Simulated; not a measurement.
# La3Hf, PBEsol: a self-consistent calculation at fixed positions

Program: an electronic-structure code (development build), plane waves with its own PAW datasets. The cell is a known structure type with other elements put in, at an estimated volume. It was generated, and needn't be a real material.

## Input

Lengths are in Å, energies in eV and positions fractional. Keys for the starting density, mixing and convergence are left out.

```yaml
crystal:
  lattice:
    - [4.798508, 0.0, 0.0]
    - [0.0, 4.798508, 0.0]
    - [0.0, 0.0, 4.798508]
  atoms:
    - { symbol: La, position: [0.0, 0.5, 0.5] }
    - { symbol: La, position: [0.5, 0.0, 0.5] }
    - { symbol: La, position: [0.5, 0.5, 0.0] }
    - { symbol: Hf, position: [0.0, 0.0, 0.0] }
kpoints:
  mp_grid: { grid: [4, 4, 4], shift: [0.0, 0.0, 0.0] }
magnetization:
  spin_polarized: false
scf:
  occupations: { method: fermi_dirac }
  lower_state_search: "off"
hamiltonian:
  pseudopotentials: { kind: paw }
  xc: pbesol
basis:
  ecutwfc: 420
```

## Result

- Free energy: -34081.1002 eV per cell, -8520.2751 eV per atom (its zero depends on the PAW datasets)
- Energy extrapolated to zero smearing: -34081.0254 eV per cell
- Valence electrons: 59
- k-points at the start of the run: 10
- Spin: not polarised

Electrons near each atom are the smooth valence density's integral over a sphere (radii in Å: La 1.40, Hf 1.40). The spheres may overlap, only waves up to 11 Å⁻¹ are summed, and the values aren't ionic charges.

| Atom | Electrons |
|---|---|
| La 1 | 8.46 |
| La 2 | 8.46 |
| La 3 | 8.46 |
| Hf 4 | 23.95 |

Long-wave Fourier components of the smooth valence density, as its integral over the cell times exp(-iG·r), in electrons:

| h k l | d, Å | Re | Im |
|---|---|---|---|
| 0 0 1 | 4.798 | 14.6 | 0.00 |
| 0 1 0 | 4.798 | 14.6 | 0.00 |
| 1 0 0 | 4.798 | 14.6 | 0.00 |
| 0 1 1 | 3.393 | 13.8 | 0.00 |
| 0 1 -1 | 3.393 | 13.8 | 0.00 |
| 1 0 1 | 3.393 | 13.8 | 0.00 |
| 1 0 -1 | 3.393 | 13.8 | 0.00 |
| 1 1 0 | 3.393 | 13.8 | 0.00 |
| 1 -1 0 | 3.393 | 13.8 | 0.00 |
| 1 1 1 | 2.770 | 26.6 | 0.00 |
| 1 1 -1 | 2.770 | 26.6 | 0.00 |
| 1 -1 1 | 2.770 | 26.6 | 0.00 |
| 1 -1 -1 | 2.770 | 26.6 | 0.00 |
| 0 0 2 | 2.399 | 22.1 | 0.00 |

This state isn't known to be the ground state.
